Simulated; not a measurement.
# Si2Sn, r2SCAN: a self-consistent calculation at fixed positions

Program: an electronic-structure code (development build), plane waves with its own PAW datasets. The cell is a known structure type with other elements put in, then strained and with its atoms displaced. It was generated, and needn't be a real material.

## Input

Lengths are in Å, energies in eV and positions fractional. Keys for the starting density, mixing and convergence are left out.

```yaml
crystal:
  lattice:
    - [3.840229, -0.056483, 0.112077]
    - [-1.96903, 3.281043, -0.102641]
    - [0.121067, -0.058128, 4.011468]
  atoms:
    - { symbol: Si, position: [0.349864, 0.688601, 0.488894] }
    - { symbol: Si, position: [0.682915, 0.339759, 0.530437] }
    - { symbol: Sn, position: [0.996936, 0.020307, 0.999119] }
kpoints:
  mp_grid: { grid: [6, 6, 5], shift: [0.5, 0.5, 0.5] }
magnetization:
  spin_polarized: false
scf:
  occupations: { method: fermi_dirac }
  lower_state_search: "off"
hamiltonian:
  pseudopotentials: { kind: paw }
  xc: r2scan
basis:
  ecutwfc: 500
```

## Result

- Free energy: -7314.2854 eV per cell, -2438.0951 eV per atom (its zero depends on the PAW datasets)
- Energy extrapolated to zero smearing: -7314.2707 eV per cell
- Valence electrons: 22
- k-points at the start of the run: 90
- Spin: not polarised

Electrons near each atom are the smooth valence density's integral over a sphere (radii in Å: Si 1.40, Sn 1.40). The spheres may overlap, only waves up to 11 Å⁻¹ are summed, and the values aren't ionic charges.

| Atom | Electrons |
|---|---|
| Si 1 | 3.97 |
| Si 2 | 3.97 |
| Sn 3 | 12.31 |

Long-wave Fourier components of the smooth valence density, as its integral over the cell times exp(-iG·r), in electrons:

| h k l | d, Å | Re | Im |
|---|---|---|---|
| 0 0 1 | 4.005 | 6.07 | 0.29 |
| 1 -1 0 | 3.344 | 7.22 | 1.32 |
| 1 0 0 | 3.262 | 7.36 | 0.31 |
| 0 1 0 | 3.251 | 7.41 | -1.00 |
| 1 -1 1 | 2.654 | 8.16 | 1.02 |
| 1 0 1 | 2.575 | 7.52 | 0.10 |
| 0 1 -1 | 2.559 | 7.33 | -0.94 |
| 0 1 1 | 2.491 | 7.36 | -0.92 |
| 1 -1 -1 | 2.488 | 7.21 | 0.98 |
| 1 0 -1 | 2.486 | 7.45 | 0.06 |
| 0 0 2 | 2.002 | 5.37 | 0.04 |
| 2 -1 0 | 1.917 | 4.63 | 0.82 |
| 1 -2 0 | 1.910 | 4.47 | 1.30 |
| 1 1 0 | 1.864 | 4.35 | -0.45 |

This state isn't known to be the ground state.
